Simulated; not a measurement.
# K2GaF6, PBE: a self-consistent calculation at fixed positions

Program: an electronic-structure code (development build), plane waves with its own PAW datasets. The cell is a crystal's, with a point defect. It was generated, and needn't be a real material.

## Input

Lengths are in Å, energies in eV and positions fractional. Keys for the starting density, mixing and convergence are left out.

```yaml
crystal:
  lattice:
    - [0.292224, 4.099981, 4.146419]
    - [4.589841, 0.039285, 4.399358]
    - [4.753858, 4.516938, -0.124733]
  atoms:
    - { symbol: K, position: [0.721406, 0.748294, 0.743095] }
    - { symbol: K, position: [0.003475, 0.973251, 0.996448] }
    - { symbol: Ga, position: [0.478369, 0.482218, 0.512812] }
    - { symbol: F, position: [0.719094, 0.286543, 0.283111] }
    - { symbol: F, position: [0.274353, 0.70925, 0.280764] }
    - { symbol: F, position: [0.281747, 0.718892, 0.706336] }
    - { symbol: F, position: [0.75968, 0.280578, 0.691186] }
    - { symbol: F, position: [0.23047, 0.339467, 0.738128] }
    - { symbol: F, position: [0.723806, 0.728336, 0.302998] }
kpoints:
  mp_grid: { grid: [4, 4, 4], shift: [0.0, 0.0, 0.0] }
magnetization:
  spin_polarized: false
scf:
  occupations: { method: fermi_dirac }
  lower_state_search: "off"
hamiltonian:
  pseudopotentials: { kind: paw }
  xc: pbe
basis:
  ecutwfc: 420
```

## Result

- Free energy: -11712.9812 eV per cell, -1301.4424 eV per atom (its zero depends on the PAW datasets)
- Energy extrapolated to zero smearing: -11712.8402 eV per cell
- Valence electrons: 73
- k-points at the start of the run: 36
- Spin: not polarised

Electrons near each atom are the smooth valence density's integral over a sphere (radii in Å: K 1.40, Ga 1.40, F 0.96). The spheres may overlap, only waves up to 11 Å⁻¹ are summed, and the values aren't ionic charges.

| Atom | Electrons |
|---|---|
| K 1 | 7.79 |
| K 2 | 7.97 |
| Ga 3 | 13.27 |
| F 4 | 6.63 |
| F 5 | 6.67 |
| F 6 | 6.64 |
| F 7 | 6.64 |
| F 8 | 6.77 |
| F 9 | 6.59 |

Long-wave Fourier components of the smooth valence density, as its integral over the cell times exp(-iG·r), in electrons:

| h k l | d, Å | Re | Im |
|---|---|---|---|
| 0 0 1 | 5.328 | -13.5 | 8.00 |
| 1 1 1 | 5.112 | -8.94 | -7.01 |
| 0 1 0 | 5.072 | -14.0 | 7.75 |
| 1 0 0 | 4.683 | -8.22 | 4.96 |
| 0 1 1 | 4.505 | 23.4 | -1.69 |
| 1 1 0 | 4.321 | 23.4 | 1.88 |
| 1 0 1 | 4.259 | 23.4 | -0.06 |
| 1 1 2 | 3.272 | 10.0 | -1.89 |
| 0 1 -1 | 3.179 | 11.4 | 3.18 |
| 1 2 1 | 3.176 | 11.1 | 10.1 |
| 1 0 -1 | 3.064 | 9.19 | -2.23 |
| 1 -1 0 | 2.944 | 7.97 | 5.03 |
| 2 1 1 | 2.906 | 7.33 | 7.05 |
| 1 2 2 | 2.779 | -2.90 | 6.05 |

This state isn't known to be the ground state.
